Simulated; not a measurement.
# PdMg15O16, LDA +U: a self-consistent calculation at fixed positions

Program: an electronic-structure code (development build), plane waves with its own PAW datasets. The cell is a crystal's, with a point defect. It was generated, and needn't be a real material.

## Input

Lengths are in Å, energies in eV and positions fractional. Keys for the starting density, mixing and convergence are left out.

```yaml
crystal:
  lattice:
    - [-4.1907173, 4.1907173, 4.1907173]
    - [4.1907173, -4.1907173, 4.1907173]
    - [4.1907173, 4.1907173, -4.1907173]
  atoms:
    - { symbol: Pd, position: [0.0, 0.0, 0.0], spin: 2.0 }
    - { symbol: Mg, position: [0.0, 0.25, 0.75] }
    - { symbol: Mg, position: [0.0, 0.5, 0.5] }
    - { symbol: Mg, position: [0.0, 0.75, 0.25] }
    - { symbol: Mg, position: [0.25, 0.0, 0.75] }
    - { symbol: Mg, position: [0.25, 0.25, 0.5] }
    - { symbol: Mg, position: [0.25, 0.5, 0.25] }
    - { symbol: Mg, position: [0.25, 0.75, 0.0] }
    - { symbol: Mg, position: [0.5, 0.0, 0.5] }
    - { symbol: Mg, position: [0.5, 0.25, 0.25] }
    - { symbol: Mg, position: [0.5, 0.5, 0.0] }
    - { symbol: Mg, position: [0.5, 0.75, 0.75] }
    - { symbol: Mg, position: [0.75, 0.0, 0.25] }
    - { symbol: Mg, position: [0.75, 0.25, 0.0] }
    - { symbol: Mg, position: [0.75, 0.5, 0.75] }
    - { symbol: Mg, position: [0.75, 0.75, 0.5] }
    - { symbol: O, position: [0.5, 0.5, 0.5] }
    - { symbol: O, position: [0.5, 0.75, 0.25] }
    - { symbol: O, position: [0.5, 0.0, 0.0] }
    - { symbol: O, position: [0.5, 0.25, 0.75] }
    - { symbol: O, position: [0.75, 0.5, 0.25] }
    - { symbol: O, position: [0.749255724, 0.749255724, 0.0] }
    - { symbol: O, position: [0.749255724, 0.0, 0.749255724] }
    - { symbol: O, position: [0.75, 0.25, 0.5] }
    - { symbol: O, position: [0.0, 0.5, 0.0] }
    - { symbol: O, position: [0.0, 0.749255724, 0.749255724] }
    - { symbol: O, position: [0.0, 0.0, 0.5] }
    - { symbol: O, position: [0.0, 0.250744276, 0.250744276] }
    - { symbol: O, position: [0.25, 0.5, 0.75] }
    - { symbol: O, position: [0.25, 0.75, 0.5] }
    - { symbol: O, position: [0.250744276, 0.0, 0.250744276] }
    - { symbol: O, position: [0.250744276, 0.250744276, 0.0] }
kpoints:
  mp_grid: { grid: [3, 3, 3], shift: [0.5, 0.5, 0.5] }
magnetization:
  spin_polarized: true
scf:
  occupations: { method: fermi_dirac }
hamiltonian:
  pseudopotentials: { kind: paw }
  xc: lda
  hubbard:
    projectors: all-electron-ortho-atomic
    sites: [{ species: Pd, l: d, u_eff: 2.43 }]
basis:
  ecutwfc: 420
```

## Result

- Free energy: -44296.4425 eV per cell, -1384.2638 eV per atom (its zero depends on the PAW datasets)
- Energy extrapolated to zero smearing: -44296.4420 eV per cell
- Valence electrons: 264
- k-points at the start of the run: 4
- Spin: collinear

Electrons near each atom are the smooth valence density's integral over a sphere (radii in Å: Pd 1.40, Mg 1.40, O 0.95). The spheres may overlap, only waves up to 11 Å⁻¹ are summed, and the values aren't ionic charges. The spin moments are the program's own, from other spheres that don't overlap.

| Atom | Electrons | Spin moment, μB |
|---|---|---|
| Pd 1 | 17.76 | 1.16 |
| Mg 2 | 9.83 | 0.00 |
| Mg 3 | 9.84 | 0.01 |
| Mg 4 | 9.83 | 0.00 |
| Mg 5 | 9.83 | 0.00 |
| Mg 6 | 9.83 | 0.00 |
| Mg 7 | 9.83 | 0.00 |
| Mg 8 | 9.83 | 0.00 |
| Mg 9 | 9.84 | 0.01 |
| Mg 10 | 9.83 | 0.00 |
| Mg 11 | 9.84 | 0.01 |
| Mg 12 | 9.83 | 0.00 |
| Mg 13 | 9.83 | 0.00 |
| Mg 14 | 9.83 | 0.00 |
| Mg 15 | 9.83 | 0.00 |
| Mg 16 | 9.83 | 0.00 |
| O 17 | 5.77 | 0.00 |
| O 18 | 5.77 | 0.01 |
| O 19 | 5.77 | 0.00 |
| O 20 | 5.77 | 0.01 |
| O 21 | 5.77 | 0.01 |
| O 22 | 5.77 | 0.10 |
| O 23 | 5.77 | 0.10 |
| O 24 | 5.77 | 0.01 |
| O 25 | 5.77 | 0.00 |
| O 26 | 5.77 | 0.10 |
| O 27 | 5.77 | 0.00 |
| O 28 | 5.77 | 0.10 |
| O 29 | 5.77 | 0.01 |
| O 30 | 5.77 | 0.01 |
| O 31 | 5.77 | 0.10 |
| O 32 | 5.77 | 0.10 |

Eigenvalues of the Hubbard occupation matrices (spin up; spin down):

- Pd 1 4d: 0.99 0.99 1.00 1.00 1.00; 0.39 0.39 1.00 1.00 1.00

Long-wave Fourier components of the smooth valence density, as its integral over the cell times exp(-iG·r), in electrons:

| h k l | d, Å | Re | Im |
|---|---|---|---|
| 0 0 1 | 5.927 | 6.85 | 0.00 |
| 0 1 0 | 5.927 | 6.85 | 0.00 |
| 0 1 -1 | 5.927 | 6.85 | 0.00 |
| 1 0 0 | 5.927 | 6.85 | 0.00 |
| 1 0 -1 | 5.927 | 6.85 | 0.00 |
| 1 -1 0 | 5.927 | 6.85 | 0.00 |
| 1 1 -1 | 4.191 | 5.99 | 0.00 |
| 1 -1 1 | 4.191 | 5.99 | 0.00 |
| 1 -1 -1 | 4.191 | 5.99 | 0.00 |
| 0 1 1 | 3.422 | 5.10 | 0.00 |
| 0 1 -2 | 3.422 | 5.10 | 0.00 |
| 1 0 1 | 3.422 | 5.10 | 0.00 |
| 1 0 -2 | 3.422 | 5.10 | 0.00 |
| 1 -2 0 | 3.422 | 5.10 | 0.00 |

This state isn't known to be the ground state.
